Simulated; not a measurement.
# F6Be2K2, a composed functional: a self-consistent calculation at fixed positions

Program: an electronic-structure code (development build), plane waves with its own PAW datasets. The cell is a known structure type with other elements put in, at an estimated volume. It was generated, and needn't be a real material.

## Input

Lengths are in Å, energies in eV and positions fractional. Keys for the starting density, mixing and convergence are left out.

```yaml
crystal:
  lattice:
    - [-0.367813, 5.709369, 0.0]
    - [2.672405, 2.854684, 4.203986]
    - [2.672405, 2.854684, -4.203986]
  atoms:
    - { symbol: F, position: [0.963, 0.239, 0.239] }
    - { symbol: F, position: [0.037, 0.761, 0.761] }
    - { symbol: F, position: [0.5, 0.2305, 0.7695] }
    - { symbol: F, position: [0.5, 0.7695, 0.2305] }
    - { symbol: F, position: [0.442, 0.278, 0.278] }
    - { symbol: F, position: [0.558, 0.722, 0.722] }
    - { symbol: Be, position: [0.5, 0.5, 0.5] }
    - { symbol: K, position: [0.0, 0.2516, 0.7484] }
    - { symbol: K, position: [0.0, 0.7484, 0.2516] }
    - { symbol: Be, position: [0.5, 0.0, 0.0] }
kpoints:
  mp_grid: { grid: [3, 2, 2], shift: [0, 0, 0] }
magnetization:
  spin_polarized: false
scf:
  occupations: { method: fermi_dirac }
hamiltonian:
  pseudopotentials: { kind: paw }
  xc: { exchange: pbe, correlation: pbe, exx: { coeff: 0.13 } }
basis:
  ecutwfc: 420
```

## Result

The hybrid ran on the mesh above. Its free energy and density were then corrected to a 4×4×4 mesh, by adding the change that a PBE run showed between the two meshes.

- Free energy: -8121.9456 eV per cell, -812.1946 eV per atom (its zero depends on the PAW datasets)
- Valence electrons: 64
- k-points at the start of the run: 6
- Spin: not polarised

Electrons near each atom are the smooth valence density's integral over a sphere (radii in Å: F 0.96, Be 1.31, K 1.40). The spheres may overlap, only waves up to 11 Å⁻¹ are summed, and the values aren't ionic charges.

| Atom | Electrons |
|---|---|
| F 1 | 6.69 |
| F 2 | 6.69 |
| F 3 | 6.69 |
| F 4 | 6.69 |
| F 5 | 6.70 |
| F 6 | 6.70 |
| Be 7 | 1.45 |
| K 8 | 7.84 |
| K 9 | 7.84 |
| Be 10 | 1.50 |

Long-wave Fourier components of the smooth valence density, as its integral over the cell times exp(-iG·r), in electrons:

| h k l | d, Å | Re | Im |
|---|---|---|---|
| 1 0 1 | 4.723 | -0.30 | 0.00 |
| 1 1 0 | 4.723 | -0.30 | 0.00 |
| 0 0 1 | 4.718 | 0.08 | 0.00 |
| 0 1 0 | 4.718 | 0.08 | 0.00 |
| 0 1 -1 | 4.204 | 1.47 | 0.00 |
| 1 0 0 | 4.170 | -0.60 | 0.00 |
| 1 1 1 | 3.910 | -0.33 | 0.00 |
| 1 1 -1 | 2.961 | 0.60 | 0.00 |
| 1 -1 1 | 2.961 | 0.60 | 0.00 |
| 1 2 0 | 2.863 | 1.05 | 0.00 |
| 1 0 2 | 2.863 | 1.05 | 0.00 |
| 2 1 1 | 2.855 | 2.03 | 0.00 |
| 0 1 1 | 2.850 | 0.08 | 0.00 |
| 1 2 -1 | 2.516 | 4.98 | 0.00 |

This state isn't known to be the ground state.
